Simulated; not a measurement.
# Si2LuPt2, r2SCAN with spin-orbit coupling: a self-consistent calculation at fixed positions

Program: an electronic-structure code (development build), plane waves with its own PAW datasets. The cell is strained, with displaced atoms. It was generated, and needn't be a real material.

## Input

Lengths are in Å, energies in eV and positions fractional. Keys for the starting density, mixing and convergence are left out.

```yaml
crystal:
  lattice:
    - [0.069726, 4.112722, -0.047317]
    - [4.089977, 0.069726, 0.108418]
    - [1.948291, 2.148642, -4.908798]
  atoms:
    - { symbol: Si, position: [0.398457, 0.379613, 0.252963] }
    - { symbol: Si, position: [0.698586, 0.602354, 0.705801] }
    - { symbol: Lu, position: [0.043727, 0.970448, 0.989731] }
    - { symbol: Pt, position: [0.812447, 0.268086, 0.483515] }
    - { symbol: Pt, position: [0.233222, 0.741767, 0.543986] }
kpoints:
  mp_grid: { grid: [5, 5, 4], shift: [0.5, 0.0, 0.5] }
magnetization:
  noncollinear: true
  spin_orbit: true
scf:
  occupations: { method: fermi_dirac }
hamiltonian:
  pseudopotentials: { kind: paw_fr }
  xc: r2scan
basis:
  ecutwfc: 500
```

## Result

- Free energy: -41023.1849 eV per cell, -8204.6370 eV per atom (its zero depends on the PAW datasets)
- Energy extrapolated to zero smearing: -41023.1520 eV per cell
- Valence electrons: 69
- k-points at the start of the run: 50
- Spin: spinor wavefunctions, with every site's spin moment under 0.01 μB

Electrons near each atom are the smooth valence density's integral over a sphere (radii in Å: Si 1.40, Lu 1.40, Pt 1.40). The spheres may overlap, only waves up to 11 Å⁻¹ are summed, and the values aren't ionic charges.

| Atom | Electrons |
|---|---|
| Si 1 | 3.91 |
| Si 2 | 4.95 |
| Lu 3 | 22.79 |
| Pt 4 | 17.64 |
| Pt 5 | 17.61 |

Long-wave Fourier components of the smooth valence density, as its integral over the cell times exp(-iG·r), in electrons:

| h k l | d, Å | Re | Im |
|---|---|---|---|
| 0 0 1 | 4.933 | -8.45 | 3.82 |
| 0 1 0 | 3.847 | 14.0 | 3.51 |
| 1 0 1 | 3.827 | 14.8 | -3.22 |
| 1 0 0 | 3.761 | 22.9 | -5.51 |
| 0 1 1 | 3.704 | 14.0 | 4.73 |
| 1 1 1 | 2.949 | -1.54 | 4.87 |
| 1 -1 0 | 2.848 | -3.88 | -5.80 |
| 0 1 -1 | 2.631 | 21.9 | 2.13 |
| 1 0 2 | 2.599 | 14.2 | -1.54 |
| 1 1 0 | 2.555 | 32.3 | -4.38 |
| 1 0 -1 | 2.538 | 7.62 | -5.17 |
| 1 -1 1 | 2.526 | 32.0 | -9.43 |
| 1 1 2 | 2.508 | 31.8 | -5.51 |
| 0 1 2 | 2.497 | 20.4 | 3.96 |

This state isn't known to be the ground state.
